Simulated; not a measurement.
# O2, BLYP: a self-consistent calculation at fixed positions

Program: an electronic-structure code (development build), plane waves with its own PAW datasets. The system is an isolated atom, molecule or cluster in a periodic box.

## Input

Lengths are in Å, energies in eV and positions fractional. Keys for the starting density, mixing and convergence are left out.

```yaml
crystal:
  lattice:
    - [9.741616, 0.0, 0.0]
    - [0.0, 10.413563, 0.0]
    - [0.0, 0.0, 12.003853]
  atoms:
    - { symbol: O, position: [0.174394, 0.365427, 0.717506] }
    - { symbol: O, position: [0.111882, 0.486261, 0.768892] }
kpoints:
  mp_grid: { grid: [1, 1, 1], shift: [0.0, 0.0, 0.0] }
magnetization:
  spin_polarized: false
scf:
  occupations: { method: fermi_dirac, width: 0.0173 }
  lower_state_search: "off"
hamiltonian:
  pseudopotentials: { kind: paw }
  xc: blyp
basis:
  ecutwfc: 420
```

## Result

- Free energy: -1131.0885 eV per cell, -565.5443 eV per atom (its zero depends on the PAW datasets)
- Energy extrapolated to zero smearing: -1131.0645 eV per cell
- Valence electrons: 12
- k-points at the start of the run: 1
- Spin: not polarised

Electrons near each atom are the smooth valence density's integral over a sphere (radii in Å: O 0.95). The spheres may overlap, only waves up to 11 Å⁻¹ are summed, and the values aren't ionic charges.

| Atom | Electrons |
|---|---|
| O 1 | 5.23 |
| O 2 | 5.23 |

Long-wave Fourier components of the smooth valence density, as its integral over the cell times exp(-iG·r), in electrons:

| h k l | d, Å | Re | Im |
|---|---|---|---|
| 0 0 1 | 12.004 | -0.49 | 11.5 |
| 0 1 0 | 10.414 | -9.64 | -4.85 |
| 1 0 0 | 9.742 | 7.05 | -8.88 |
| 0 1 1 | 7.866 | 4.74 | -8.50 |
| 0 1 -1 | 7.866 | -4.54 | 10.1 |
| 1 0 1 | 7.564 | 8.51 | 7.38 |
| 1 0 -1 | 7.564 | -8.55 | -6.22 |
| 1 1 0 | 7.114 | -9.98 | 4.62 |
| 1 -1 0 | 7.114 | -1.92 | 9.20 |
| 1 1 1 | 6.120 | -3.92 | -9.51 |
| 1 1 -1 | 6.120 | 5.00 | 9.70 |
| 1 -1 1 | 6.120 | -9.70 | -2.46 |
| 1 -1 -1 | 6.120 | 8.00 | 1.31 |
| 0 0 2 | 6.002 | -10.3 | -0.88 |

This state isn't known to be the ground state.
